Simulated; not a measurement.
# Tl2O2Fe, HSE06: a self-consistent calculation at fixed positions

Program: an electronic-structure code (development build), plane waves with its own PAW datasets. The cell is a known structure type with other elements put in, at an estimated volume. It was generated, and needn't be a real material.

## Input

Lengths are in Å, energies in eV and positions fractional. Keys for the starting density, mixing and convergence are left out.

```yaml
crystal:
  lattice:
    - [3.16002051, 0.0, 0.0]
    - [-1.58001025, 2.73666072, 0.0]
    - [-1.58001025, 0.91222024, 8.70598702]
  atoms:
    - { symbol: Tl, position: [0.2137, 0.7863, 0.6411] }
    - { symbol: Tl, position: [0.7863, 0.2137, 0.3589] }
    - { symbol: O, position: [0.3762, 0.6238, 0.1286] }
    - { symbol: O, position: [0.6238, 0.3762, 0.8714] }
    - { symbol: Fe, position: [0.0, 0.0, 0.0], spin: 4.0 }
kpoints:
  mp_grid: { grid: [4, 4, 1], shift: [0, 0, 0] }
magnetization:
  spin_polarized: true
scf:
  occupations: { method: fermi_dirac }
hamiltonian:
  pseudopotentials: { kind: paw }
  xc: hse06
basis:
  ecutwfc: 420
```

## Result

The hybrid ran on the mesh above. Its free energy and density were then corrected to a 7×7×2 mesh, by adding the change that a PBE run showed between the two meshes.

- Free energy: -28507.1788 eV per cell, -5701.4358 eV per atom (its zero depends on the PAW datasets)
- Valence electrons: 54
- k-points at the start of the run: 7
- Spin: collinear
- Total spin moment of the cell: about 4.6 μB

Electrons near each atom are the smooth valence density's integral over a sphere (radii in Å: Tl 1.40, O 0.95, Fe 1.40). The spheres may overlap, only waves up to 11 Å⁻¹ are summed, and the values aren't ionic charges. The spin moments are the program's own, from other spheres that don't overlap.

| Atom | Electrons | Spin moment, μB |
|---|---|---|
| Tl 1 | 11.35 | -0.05 |
| Tl 2 | 11.35 | -0.05 |
| O 3 | 5.64 | 0.28 |
| O 4 | 5.64 | 0.28 |
| Fe 5 | 15.16 | 4.07 |

Long-wave Fourier components of the smooth valence density, as its integral over the cell times exp(-iG·r), in electrons:

| h k l | d, Å | Re | Im |
|---|---|---|---|
| 0 0 1 | 8.706 | 8.15 | 0.00 |
| 0 0 2 | 4.353 | 8.93 | 0.00 |
| 0 0 3 | 2.902 | 16.1 | 0.00 |
| 0 1 0 | 2.722 | 7.32 | 0.00 |
| 1 -1 -1 | 2.722 | 7.30 | 0.00 |
| 1 0 0 | 2.722 | 7.32 | 0.00 |
| 0 1 1 | 2.679 | -0.34 | 0.00 |
| 1 0 -1 | 2.679 | -0.34 | 0.00 |
| 1 -1 0 | 2.679 | -0.31 | 0.00 |
| 0 1 -1 | 2.524 | 8.91 | 0.00 |
| 1 0 1 | 2.524 | 8.91 | 0.00 |
| 1 -1 -2 | 2.524 | 8.89 | 0.00 |
| 0 1 2 | 2.424 | 24.9 | 0.00 |
| 1 -1 1 | 2.424 | 24.9 | 0.00 |

This state isn't known to be the ground state. A hybrid can settle in a wrong state on a partly filled d or f shell, so these values are doubtful.
